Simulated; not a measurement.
# Li4Co2Sn2S8, PBE: a self-consistent calculation at fixed positions

Program: an electronic-structure code (development build), plane waves with its own PAW datasets. The cell is a slab in vacuum. It was generated, and needn't be a real material.

## Input

Lengths are in Å, energies in eV and positions fractional. Keys for the starting density, mixing and convergence are left out.

```yaml
crystal:
  lattice:
    - [7.717093, 0.0, 0.0]
    - [-0.146634, 6.118847, 0.0]
    - [0.0, 0.0, 19.134746]
  atoms:
    - { symbol: Li, position: [0.432194, 0.276786, 0.346544] }
    - { symbol: Li, position: [0.938553, 0.754593, 0.219047] }
    - { symbol: Li, position: [0.20877, 0.291804, 0.151531] }
    - { symbol: Li, position: [0.710697, 0.781291, 0.019614] }
    - { symbol: Co, position: [0.213866, 0.773665, 0.029818] }
    - { symbol: Co, position: [0.72359, 0.282865, 0.155136] }
    - { symbol: Sn, position: [0.920681, 0.238835, 0.340046] }
    - { symbol: Sn, position: [0.443921, 0.73921, 0.202287] }
    - { symbol: S, position: [0.16026, 0.441244, 0.034634] }
    - { symbol: S, position: [0.716661, 0.89248, 0.148089] }
    - { symbol: S, position: [0.93142, 0.891635, 0.341418] }
    - { symbol: S, position: [0.444116, 0.410949, 0.203417] }
    - { symbol: S, position: [0.923475, 0.375464, 0.213093] }
    - { symbol: S, position: [0.41755, 0.908468, 0.334747] }
    - { symbol: S, position: [0.696434, 0.385335, 0.018854] }
    - { symbol: S, position: [0.163483, 0.900959, 0.155253] }
kpoints:
  mp_grid: { grid: [3, 3, 1], shift: [0.5, 0.0, 0.0] }
magnetization:
  spin_polarized: false
scf:
  occupations: { method: fermi_dirac }
  lower_state_search: "off"
hamiltonian:
  pseudopotentials: { kind: paw }
  xc: pbe
basis:
  ecutwfc: 420
```

## Result

- Free energy: -30334.8881 eV per cell, -1895.9305 eV per atom (its zero depends on the PAW datasets)
- Energy extrapolated to zero smearing: -30334.5574 eV per cell
- Valence electrons: 122
- k-points at the start of the run: 5
- Spin: not polarised

Electrons near each atom are the smooth valence density's integral over a sphere (radii in Å: Li 1.40, Co 1.39, Sn 1.40, S 1.32). The spheres may overlap, only waves up to 11 Å⁻¹ are summed, and the values aren't ionic charges.

| Atom | Electrons |
|---|---|
| Li 1 | 2.49 |
| Li 2 | 3.05 |
| Li 3 | 3.02 |
| Li 4 | 2.44 |
| Co 5 | 16.28 |
| Co 6 | 16.62 |
| Sn 7 | 12.39 |
| Sn 8 | 12.57 |
| S 9 | 5.21 |
| S 10 | 5.27 |
| S 11 | 5.40 |
| S 12 | 5.74 |
| S 13 | 5.57 |
| S 14 | 5.11 |
| S 15 | 4.99 |
| S 16 | 5.23 |

Long-wave Fourier components of the smooth valence density, as its integral over the cell times exp(-iG·r), in electrons:

| h k l | d, Å | Re | Im |
|---|---|---|---|
| 0 0 1 | 19.135 | 41.5 | -82.8 |
| 0 0 2 | 9.567 | -16.7 | -28.3 |
| 1 0 0 | 7.715 | 3.13 | 3.25 |
| 1 0 1 | 7.155 | 5.24 | -6.93 |
| 1 0 -1 | 7.155 | -14.1 | -8.52 |
| 0 0 3 | 6.378 | 3.47 | -7.41 |
| 0 1 0 | 6.119 | -1.54 | 0.99 |
| 1 0 2 | 6.006 | 8.44 | -3.27 |
| 1 0 -2 | 6.006 | 5.88 | -27.7 |
| 0 1 1 | 5.828 | -16.3 | 10.9 |
| 0 1 -1 | 5.828 | -3.89 | 14.1 |
| 0 1 2 | 5.155 | 2.59 | 22.1 |
| 0 1 -2 | 5.155 | -8.62 | 3.19 |
| 1 0 3 | 4.916 | 15.7 | -23.4 |

This state isn't known to be the ground state.
